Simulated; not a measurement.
# ZnF, PBE: a self-consistent calculation at fixed positions

Program: an electronic-structure code (development build), plane waves with its own PAW datasets. The cell is a known structure type with other elements put in, at an estimated volume. It was generated, and needn't be a real material.

## Input

Lengths are in Å, energies in eV and positions fractional. Keys for the starting density, mixing and convergence are left out.

```yaml
crystal:
  lattice:
    - [0.0, 2.459792, 2.459792]
    - [2.459792, 0.0, 2.459792]
    - [2.459792, 2.459792, 0.0]
  atoms:
    - { symbol: Zn, position: [0.0, 0.0, 0.0] }
    - { symbol: F, position: [0.5, 0.5, 0.5] }
kpoints:
  mp_grid: { grid: [6, 6, 6], shift: [0.0, 0.0, 0.0] }
magnetization:
  spin_polarized: false
scf:
  occupations: { method: fermi_dirac }
  lower_state_search: "off"
hamiltonian:
  pseudopotentials: { kind: paw }
  xc: pbe
basis:
  ecutwfc: 420
```

## Result

- Free energy: -4126.6866 eV per cell, -2063.3433 eV per atom (its zero depends on the PAW datasets)
- Energy extrapolated to zero smearing: -4126.6637 eV per cell
- Valence electrons: 19
- k-points at the start of the run: 16
- Spin: not polarised

Electrons near each atom are the smooth valence density's integral over a sphere (radii in Å: Zn 1.40, F 0.96). The spheres may overlap, only waves up to 11 Å⁻¹ are summed, and the values aren't ionic charges.

| Atom | Electrons |
|---|---|
| Zn 1 | 10.70 |
| F 2 | 6.63 |

Long-wave Fourier components of the smooth valence density, as its integral over the cell times exp(-iG·r), in electrons:

| h k l | d, Å | Re | Im |
|---|---|---|---|
| 0 0 1 | 2.840 | 2.85 | 0.00 |
| 0 1 0 | 2.840 | 2.85 | 0.00 |
| 1 0 0 | 2.840 | 2.85 | 0.00 |
| 1 1 1 | 2.840 | 2.85 | 0.00 |
| 0 1 1 | 2.460 | 12.3 | 0.00 |
| 1 0 1 | 2.460 | 12.3 | 0.00 |
| 1 1 0 | 2.460 | 12.3 | 0.00 |
| 1 2 1 | 1.739 | 9.05 | 0.00 |
| 2 1 1 | 1.739 | 9.05 | 0.00 |
| 0 1 -1 | 1.739 | 9.05 | 0.00 |
| 1 0 -1 | 1.739 | 9.05 | 0.00 |
| 1 1 2 | 1.739 | 9.05 | 0.00 |
| 1 -1 0 | 1.739 | 9.05 | 0.00 |
| 1 1 -1 | 1.483 | 2.30 | 0.00 |

This state isn't known to be the ground state.
